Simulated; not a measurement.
# Ge2Al2I, a composed functional: a self-consistent calculation at fixed positions

Program: an electronic-structure code (development build), plane waves with its own PAW datasets. The cell is a known structure type with other elements put in, at an estimated volume. It was generated, and needn't be a real material.

## Input

Lengths are in Å, energies in eV and positions fractional. Keys for the starting density, mixing and convergence are left out.

```yaml
crystal:
  lattice:
    - [2.22053, 3.846069, 0.0]
    - [-2.22053, 3.846069, 0.0]
    - [0.0, 0.0, 7.248116]
  atoms:
    - { symbol: Ge, position: [0.3333, 0.3334, 0.27192] }
    - { symbol: Ge, position: [0.6667, 0.6666, 0.72808] }
    - { symbol: Al, position: [0.3333, 0.3334, 0.6387] }
    - { symbol: Al, position: [0.6667, 0.6666, 0.3613] }
    - { symbol: I, position: [0.0, 0.0, 0.0] }
kpoints:
  mp_grid: { grid: [5, 5, 3], shift: [0.0, 0.0, 0.5] }
magnetization:
  spin_polarized: false
scf:
  occupations: { method: fermi_dirac }
  lower_state_search: "off"
hamiltonian:
  pseudopotentials: { kind: paw }
  xc:
    exchange: { pbe: { weight: 1.0, kappa: 1.122, mu: 0.2404 } }
    correlation: pbesol
basis:
  ecutwfc: 420
```

## Result

- Free energy: -17264.8028 eV per cell, -3452.9606 eV per atom (its zero depends on the PAW datasets)
- Energy extrapolated to zero smearing: -17264.7576 eV per cell
- Valence electrons: 51
- k-points at the start of the run: 24
- Spin: not polarised

Electrons near each atom are the smooth valence density's integral over a sphere (radii in Å: Ge 1.40, Al 1.40, I 1.40). The spheres may overlap, only waves up to 11 Å⁻¹ are summed, and the values aren't ionic charges.

| Atom | Electrons |
|---|---|
| Ge 1 | 12.86 |
| Ge 2 | 12.86 |
| Al 3 | 1.93 |
| Al 4 | 1.93 |
| I 5 | 15.07 |

Long-wave Fourier components of the smooth valence density, as its integral over the cell times exp(-iG·r), in electrons:

| h k l | d, Å | Re | Im |
|---|---|---|---|
| 0 0 1 | 7.248 | 8.86 | 0.00 |
| 0 1 0 | 3.846 | 0.10 | 0.00 |
| 1 0 0 | 3.846 | 0.12 | 0.00 |
| 1 1 0 | 3.846 | 0.12 | 0.00 |
| 0 0 2 | 3.624 | -9.16 | 0.00 |
| 0 1 1 | 3.397 | -3.62 | 0.00 |
| 0 1 -1 | 3.397 | 29.9 | 0.00 |
| 1 0 1 | 3.397 | -3.63 | 0.00 |
| 1 0 -1 | 3.397 | 29.9 | 0.00 |
| 1 1 1 | 3.397 | 29.9 | 0.00 |
| 1 1 -1 | 3.397 | -3.63 | 0.00 |
| 0 1 2 | 2.638 | 21.5 | 0.00 |
| 0 1 -2 | 2.638 | 13.7 | 0.00 |
| 1 0 2 | 2.638 | 21.5 | 0.00 |

This state isn't known to be the ground state.
